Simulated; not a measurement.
# Pt4In4, a composed functional: a self-consistent calculation at fixed positions

Program: an electronic-structure code (development build), plane waves with its own PAW datasets. The cell is a known structure type with other elements put in, at an estimated volume. It was generated, and needn't be a real material.

## Input

Lengths are in Å, energies in eV and positions fractional. Keys for the starting density, mixing and convergence are left out.

```yaml
crystal:
  lattice:
    - [6.641754, 0.0, 0.0]
    - [0.0, 6.253373, 0.0]
    - [0.0, 0.0, 4.037636]
  atoms:
    - { symbol: Pt, position: [0.195, 0.01, 0.25] }
    - { symbol: Pt, position: [0.805, 0.99, 0.75] }
    - { symbol: Pt, position: [0.695, 0.49, 0.75] }
    - { symbol: Pt, position: [0.305, 0.51, 0.25] }
    - { symbol: In, position: [0.59, 0.195, 0.25] }
    - { symbol: In, position: [0.41, 0.805, 0.75] }
    - { symbol: In, position: [0.09, 0.305, 0.75] }
    - { symbol: In, position: [0.91, 0.695, 0.25] }
kpoints:
  mp_grid: { grid: [2, 2, 3], shift: [0, 0, 0] }
magnetization:
  spin_polarized: false
scf:
  occupations: { method: fermi_dirac, width: 0.0132 }
hamiltonian:
  pseudopotentials: { kind: paw }
  xc:
    exchange: pbe
    correlation: pbe
    exx: { coeff: 0.207, omega: 0.116 }
basis:
  ecutwfc: 420
```

## Result

The hybrid ran on the mesh above. Its free energy and density were then corrected to a 3×3×5 mesh, by adding the change that a PBE run showed between the two meshes.

- Free energy: -72507.3205 eV per cell, -9063.4151 eV per atom (its zero depends on the PAW datasets)
- Valence electrons: 124
- k-points at the start of the run: 8
- Spin: not polarised

Electrons near each atom are the smooth valence density's integral over a sphere (radii in Å: Pt 1.40, In 1.40). The spheres may overlap, only waves up to 11 Å⁻¹ are summed, and the values aren't ionic charges.

| Atom | Electrons |
|---|---|
| Pt 1 | 16.94 |
| Pt 2 | 16.94 |
| Pt 3 | 16.94 |
| Pt 4 | 16.94 |
| In 5 | 11.47 |
| In 6 | 11.47 |
| In 7 | 11.47 |
| In 8 | 11.47 |

Long-wave Fourier components of the smooth valence density, as the integral over the cell of the density times exp(-iG·r), in electrons:

| h k l | d, Å | Re | Im |
|---|---|---|---|
| 1 1 0 | 4.553 | 8.05 | 0.00 |
| 1 -1 0 | 4.553 | 8.05 | 0.00 |
| 1 0 1 | 3.450 | -28.0 | 0.00 |
| 1 0 -1 | 3.450 | 28.0 | 0.00 |
| 2 0 0 | 3.321 | -22.8 | 0.00 |
| 0 2 0 | 3.127 | 20.8 | 0.00 |
| 1 1 1 | 3.021 | 23.1 | 0.00 |
| 1 1 -1 | 3.021 | -23.1 | 0.00 |
| 1 -1 1 | 3.021 | -23.1 | 0.00 |
| 1 -1 -1 | 3.021 | 23.1 | 0.00 |
| 2 1 0 | 2.933 | -26.8 | 0.00 |
| 2 -1 0 | 2.933 | 26.8 | 0.00 |
| 1 2 0 | 2.829 | 4.99 | 0.00 |
| 1 -2 0 | 2.829 | -4.99 | 0.00 |

This state isn't known to be the ground state.
